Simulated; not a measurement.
# SeRb, r2SCAN: a self-consistent calculation at fixed positions

Program: an electronic-structure code (development build), plane waves with its own PAW datasets. The cell is a known structure type with other elements put in, then strained and with its atoms displaced. It was generated, and needn't be a real material.

## Input

Lengths are in Å, energies in eV and positions fractional. Keys for the starting density, mixing and convergence are left out.

```yaml
crystal:
  lattice:
    - [-0.060431, 3.354634, 3.239505]
    - [3.533345, -0.109853, 3.288926]
    - [3.306173, 3.176883, 0.11732]
  atoms:
    - { symbol: Se, position: [0.501761, 0.489762, 0.514481] }
    - { symbol: Rb, position: [0.981301, 0.019772, 0.969955] }
kpoints:
  mp_grid: { grid: [5, 5, 5], shift: [0.5, 0.5, 0.5] }
magnetization:
  spin_polarized: false
scf:
  occupations: { method: fermi_dirac }
  lower_state_search: "off"
hamiltonian:
  pseudopotentials: { kind: paw }
  xc: r2scan
basis:
  ecutwfc: 500
```

## Result

- Free energy: -8757.0803 eV per cell, -4378.5401 eV per atom (its zero depends on the PAW datasets)
- Energy extrapolated to zero smearing: -8756.9993 eV per cell
- Valence electrons: 25
- k-points at the start of the run: 63
- Spin: not polarised

Electrons near each atom are the smooth valence density's integral over a sphere (radii in Å: Se 1.40, Rb 1.40). The spheres may overlap, only waves up to 11 Å⁻¹ are summed, and the values aren't ionic charges.

| Atom | Electrons |
|---|---|
| Se 1 | 14.82 |
| Rb 2 | 7.50 |

Long-wave Fourier components of the smooth valence density, as the integral over the cell of the density times exp(-iG·r), in electrons:

| h k l | d, Å | Re | Im |
|---|---|---|---|
| 0 1 0 | 3.972 | -7.16 | -1.50 |
| 1 0 0 | 3.898 | -7.16 | 0.78 |
| 1 1 1 | 3.817 | -7.18 | 1.44 |
| 0 0 1 | 3.637 | -7.07 | 2.07 |
| 0 1 1 | 3.437 | 16.7 | 0.00 |
| 1 0 1 | 3.311 | 16.0 | 0.22 |
| 1 1 0 | 3.202 | 15.9 | 0.57 |
| 1 -1 0 | 2.494 | 12.4 | 0.03 |
| 1 2 1 | 2.405 | 12.1 | 0.41 |
| 2 1 1 | 2.330 | 11.5 | 0.36 |
| 1 1 2 | 2.289 | 11.2 | -0.18 |
| 1 0 -1 | 2.285 | 11.4 | 0.52 |
| 0 1 -1 | 2.275 | 11.1 | 0.56 |
| 0 2 1 | 2.130 | -5.96 | -0.44 |

This state isn't known to be the ground state.
